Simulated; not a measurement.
# Lu, PBEsol with spin-orbit coupling: a self-consistent calculation at fixed positions

Program: an electronic-structure code (development build), plane waves with its own PAW datasets. The cell is a known structure type with other elements put in, at an estimated volume. It was generated, and needn't be a real material.

## Input

Lengths are in Å, energies in eV and positions fractional. Keys for the starting density, mixing and convergence are left out.

```yaml
crystal:
  lattice:
    - [-1.858416, 1.858416, 1.858416]
    - [1.858416, -1.858416, 1.858416]
    - [1.858416, 1.858416, -1.858416]
  atoms:
    - { symbol: Lu, position: [0.0, 0.0, 0.0] }
kpoints:
  mp_grid: { grid: [7, 7, 7], shift: [0.5, 0.5, 0.5] }
magnetization:
  noncollinear: true
  spin_orbit: true
scf:
  occupations: { method: fermi_dirac }
hamiltonian:
  pseudopotentials: { kind: paw_fr }
  xc: pbesol
basis:
  ecutwfc: 420
```

## Result

- Free energy: -14628.1204 eV per cell, -14628.1204 eV per atom (its zero depends on the PAW datasets)
- Energy extrapolated to zero smearing: -14628.0886 eV per cell
- Valence electrons: 25
- k-points at the start of the run: 20
- Spin: spinor wavefunctions, with every site's spin moment under 0.01 μB

Electrons near each atom are the smooth valence density's integral over a sphere (radii in Å: Lu 1.40). The spheres may overlap, only waves up to 11 Å⁻¹ are summed, and the values aren't ionic charges.

| Atom | Electrons |
|---|---|
| Lu 1 | 23.01 |

Long-wave Fourier components of the smooth valence density, as its integral over the cell times exp(-iG·r), in electrons:

| h k l | d, Å | Re | Im |
|---|---|---|---|
| 0 0 1 | 2.628 | 15.7 | 0.00 |
| 0 1 0 | 2.628 | 15.7 | 0.00 |
| 0 1 -1 | 2.628 | 15.7 | 0.00 |
| 1 0 0 | 2.628 | 15.7 | 0.00 |
| 1 0 -1 | 2.628 | 15.7 | 0.00 |
| 1 -1 0 | 2.628 | 15.7 | 0.00 |
| 1 1 -1 | 1.858 | 11.7 | 0.00 |
| 1 -1 1 | 1.858 | 11.7 | 0.00 |
| 1 -1 -1 | 1.858 | 11.7 | 0.00 |
| 0 1 1 | 1.517 | 8.72 | 0.00 |
| 0 1 -2 | 1.517 | 8.72 | 0.00 |
| 0 2 -1 | 1.517 | 8.72 | 0.00 |
| 1 0 1 | 1.517 | 8.72 | 0.00 |
| 1 0 -2 | 1.517 | 8.72 | 0.00 |

This state isn't known to be the ground state.
